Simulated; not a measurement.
# PrO3Ba, r2SCAN +U with spin-orbit coupling: a self-consistent calculation at fixed positions

Program: an electronic-structure code (development build), plane waves with its own PAW datasets. The cell is a known structure type with other elements put in, at an estimated volume, with no exact symmetry. It was generated, and needn't be a real material.

## Input

Lengths are in Å, energies in eV and positions fractional. Keys for the starting density, mixing and convergence are left out.

```yaml
crystal:
  lattice:
    - [4.56769992, 0.0, 0.0]
    - [0.0, 4.56769992, 0.0]
    - [0.0, 0.0, 4.56769992]
  atoms:
    - { symbol: Pr, position: [0.024870417, 0.008574092, 0.997278842] }
    - { symbol: O, position: [0.504666132, 0.996410542, 0.949007172] }
    - { symbol: O, position: [0.010624443, 0.512060242, 0.010413663] }
    - { symbol: O, position: [0.984237588, 0.004743468, 0.532907533] }
    - { symbol: Ba, position: [0.454649188, 0.502195697, 0.533004777] }
kpoints:
  mp_grid: { grid: [4, 4, 4], shift: [0.0, 0.0, 0.0] }
magnetization:
  noncollinear: true
  spin_orbit: true
scf:
  occupations: { method: fermi_dirac, width: 0.0244 }
hamiltonian:
  pseudopotentials: { kind: paw_fr }
  xc: r2scan
  hubbard:
    projectors: all-electron-ortho-atomic
    sites: [{ species: Pr, l: f, u_eff: 6.45 }]
basis:
  ecutwfc: 500
```

## Result

- Free energy: -14593.7560 eV per cell, -2918.7512 eV per atom (its zero depends on the PAW datasets)
- Energy extrapolated to zero smearing: -14593.7540 eV per cell
- Valence electrons: 41
- k-points at the start of the run: 36
- Spin: spinor wavefunctions, with every site's spin moment under 0.01 μB

Electrons near each atom are the smooth valence density's integral over a sphere (radii in Å: Pr 1.40, O 0.95, Ba 1.40). The spheres may overlap, only waves up to 11 Å⁻¹ are summed, and the values aren't ionic charges.

| Atom | Electrons |
|---|---|
| Pr 1 | 10.53 |
| O 2 | 5.64 |
| O 3 | 5.64 |
| O 4 | 5.65 |
| Ba 5 | 7.28 |

Eigenvalues of the Hubbard occupation matrices (spin and orbital together):

- Pr 1 4f: 0.00 0.00 0.02 0.02 0.02 0.02 0.02 0.02 0.05 0.05 0.05 0.05 0.81 0.81

Long-wave Fourier components of the smooth valence density, as the integral over the cell of the density times exp(-iG·r), in electrons:

| h k l | d, Å | Re | Im |
|---|---|---|---|
| 0 0 1 | 4.568 | 8.09 | 3.89 |
| 0 1 0 | 4.568 | 8.13 | 0.00 |
| 1 0 0 | 4.568 | 8.23 | -2.65 |
| 0 1 1 | 3.230 | 4.93 | 2.35 |
| 0 1 -1 | 3.230 | 4.92 | -1.90 |
| 1 0 1 | 3.230 | 5.28 | -2.07 |
| 1 0 -1 | 3.230 | 5.07 | 0.98 |
| 1 1 0 | 3.230 | 4.91 | 0.81 |
| 1 -1 0 | 3.230 | 4.88 | 1.34 |
| 1 1 1 | 2.637 | -10.3 | -0.91 |
| 1 1 -1 | 2.637 | -9.98 | -1.69 |
| 1 -1 1 | 2.637 | -10.4 | -1.18 |
| 1 -1 -1 | 2.637 | -9.77 | -1.96 |
| 0 0 2 | 2.284 | 14.7 | -0.41 |

A later search on this cell and these settings reached a state 306 meV per atom lower, so the state above isn't the ground state. An open f shell has many self-consistent states, and a run often ends in a higher one.
